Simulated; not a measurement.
# Mg2Na2As2, PBEsol with spin-orbit coupling: a self-consistent calculation at fixed positions

Program: an electronic-structure code (development build), plane waves with its own PAW datasets. The cell is strained, with displaced atoms. It was generated, and needn't be a real material.

## Input

Lengths are in Å, energies in eV and positions fractional. Keys for the starting density, mixing and convergence are left out.

```yaml
crystal:
  lattice:
    - [4.492441, -0.02694, -0.098888]
    - [-0.02694, 4.472694, -0.011394]
    - [-0.159625, -0.018392, 7.113853]
  atoms:
    - { symbol: Mg, position: [0.997977, 0.998779, 0.001877] }
    - { symbol: Mg, position: [0.501716, 0.493783, 0.993392] }
    - { symbol: Na, position: [0.481978, 0.999155, 0.642052] }
    - { symbol: Na, position: [0.005794, 0.48551, 0.348071] }
    - { symbol: As, position: [0.500289, 0.005743, 0.227642] }
    - { symbol: As, position: [0.021544, 0.512493, 0.775486] }
kpoints:
  mp_grid: { grid: [4, 4, 3], shift: [0.5, 0.5, 0.0] }
magnetization:
  noncollinear: true
  spin_orbit: true
scf:
  occupations: { method: fermi_dirac }
hamiltonian:
  pseudopotentials: { kind: paw_fr }
  xc: pbesol
basis:
  ecutwfc: 420
```

## Result

- Free energy: -16405.8606 eV per cell, -2734.3101 eV per atom (its zero depends on the PAW datasets)
- Energy extrapolated to zero smearing: -16405.8605 eV per cell
- Valence electrons: 68
- k-points at the start of the run: 24
- Spin: spinor wavefunctions, with every site's spin moment under 0.01 μB

Electrons near each atom are the smooth valence density's integral over a sphere (radii in Å: Mg 1.40, Na 1.40, As 1.40). The spheres may overlap, only waves up to 11 Å⁻¹ are summed, and the values aren't ionic charges.

| Atom | Electrons |
|---|---|
| Mg 1 | 8.96 |
| Mg 2 | 8.97 |
| Na 3 | 8.22 |
| Na 4 | 8.23 |
| As 5 | 14.04 |
| As 6 | 14.06 |

Long-wave Fourier components of the smooth valence density, as the integral over the cell of the density times exp(-iG·r), in electrons:

| h k l | d, Å | Re | Im |
|---|---|---|---|
| 0 0 1 | 7.109 | 12.5 | -0.09 |
| 1 0 0 | 4.489 | -0.07 | -2.60 |
| 0 1 0 | 4.472 | 0.06 | -0.38 |
| 1 0 -1 | 3.874 | -1.47 | -10.6 |
| 0 1 -1 | 3.795 | 1.29 | 12.1 |
| 0 1 1 | 3.776 | -2.46 | -11.6 |
| 1 0 1 | 3.721 | 2.52 | 11.4 |
| 0 0 2 | 3.554 | -10.1 | 0.63 |
| 1 -1 0 | 3.188 | -20.0 | 0.04 |
| 1 1 0 | 3.149 | -19.6 | 1.79 |
| 1 -1 -1 | 2.939 | 18.5 | -0.79 |
| 1 1 -1 | 2.917 | 20.3 | 0.71 |
| 1 -1 1 | 2.879 | 19.1 | 0.17 |
| 1 0 -2 | 2.849 | -0.50 | -15.9 |

This state isn't known to be the ground state.
